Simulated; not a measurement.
# Au4Pt4Hg4, LDA: a self-consistent calculation at fixed positions

Program: an electronic-structure code (development build), plane waves with its own PAW datasets. The cell is a known structure type with other elements put in, at an estimated volume, with no exact symmetry. It was generated, and needn't be a real material.

## Input

Lengths are in Å, energies in eV and positions fractional. Keys for the starting density, mixing and convergence are left out.

```yaml
crystal:
  lattice:
    - [2.14636503, 3.69663319, -0.01490533]
    - [-2.12364377, 3.68351537, -0.00716418]
    - [-0.02751994, -0.04529801, 15.26514722]
  atoms:
    - { symbol: Au, position: [0.346935, 0.319128, 0.143658] }
    - { symbol: Au, position: [0.672798, 0.687317, 0.642841] }
    - { symbol: Au, position: [0.337133, 0.33965, 0.353153] }
    - { symbol: Au, position: [0.661567, 0.679354, 0.8542] }
    - { symbol: Pt, position: [0.990062, 0.99379, 0.997072] }
    - { symbol: Pt, position: [0.011866, 0.989355, 0.50122] }
    - { symbol: Hg, position: [0.310871, 0.360635, 0.607839] }
    - { symbol: Hg, position: [0.662052, 0.672548, 0.114907] }
    - { symbol: Hg, position: [0.319978, 0.355437, 0.888446] }
    - { symbol: Hg, position: [0.65483, 0.670344, 0.390732] }
    - { symbol: Pt, position: [0.987247, 0.020153, 0.250964] }
    - { symbol: Pt, position: [0.006193, 0.00214, 0.750543] }
kpoints:
  mp_grid: { grid: [5, 5, 2], shift: [0.0, 0.0, 0.0] }
magnetization:
  spin_polarized: false
scf:
  occupations: { method: fermi_dirac }
  lower_state_search: "off"
hamiltonian:
  pseudopotentials: { kind: paw }
  xc: lda
basis:
  ecutwfc: 420
```

## Result

- Free energy: -154522.6964 eV per cell, -12876.8914 eV per atom (its zero depends on the PAW datasets)
- Energy extrapolated to zero smearing: -154522.6326 eV per cell
- Valence electrons: 228
- k-points at the start of the run: 26
- Spin: not polarised

Electrons near each atom are the smooth valence density's integral over a sphere (radii in Å: Au 1.40, Pt 1.40, Hg 1.40). The spheres may overlap, only waves up to 11 Å⁻¹ are summed, and the values aren't ionic charges.

| Atom | Electrons |
|---|---|
| Au 1 | 18.03 |
| Au 2 | 18.01 |
| Au 3 | 18.00 |
| Au 4 | 18.01 |
| Pt 5 | 16.66 |
| Pt 6 | 16.69 |
| Hg 7 | 18.85 |
| Hg 8 | 18.85 |
| Hg 9 | 18.83 |
| Hg 10 | 18.82 |
| Pt 11 | 16.71 |
| Pt 12 | 16.69 |

Long-wave Fourier components of the smooth valence density, as its integral over the cell times exp(-iG·r), in electrons:

| h k l | d, Å | Re | Im |
|---|---|---|---|
| 0 0 1 | 15.265 | -0.77 | -0.12 |
| 0 0 2 | 7.632 | -4.23 | 0.29 |
| 0 0 3 | 5.088 | -2.43 | 2.45 |
| 0 0 4 | 3.816 | -51.7 | -1.12 |
| 1 0 0 | 3.706 | -4.72 | -1.04 |
| 1 1 0 | 3.690 | -5.25 | 2.27 |
| 0 1 0 | 3.686 | -4.96 | 3.54 |
| 1 0 -1 | 3.606 | 1.74 | -2.44 |
| 1 0 1 | 3.596 | -3.49 | 6.02 |
| 1 1 -1 | 3.591 | -3.47 | 2.97 |
| 0 1 1 | 3.583 | -7.84 | -2.31 |
| 0 1 -1 | 3.583 | 10.3 | -1.00 |
| 1 1 1 | 3.582 | 3.78 | -0.18 |
| 1 0 -2 | 3.342 | 1.03 | -0.97 |

This state isn't known to be the ground state.
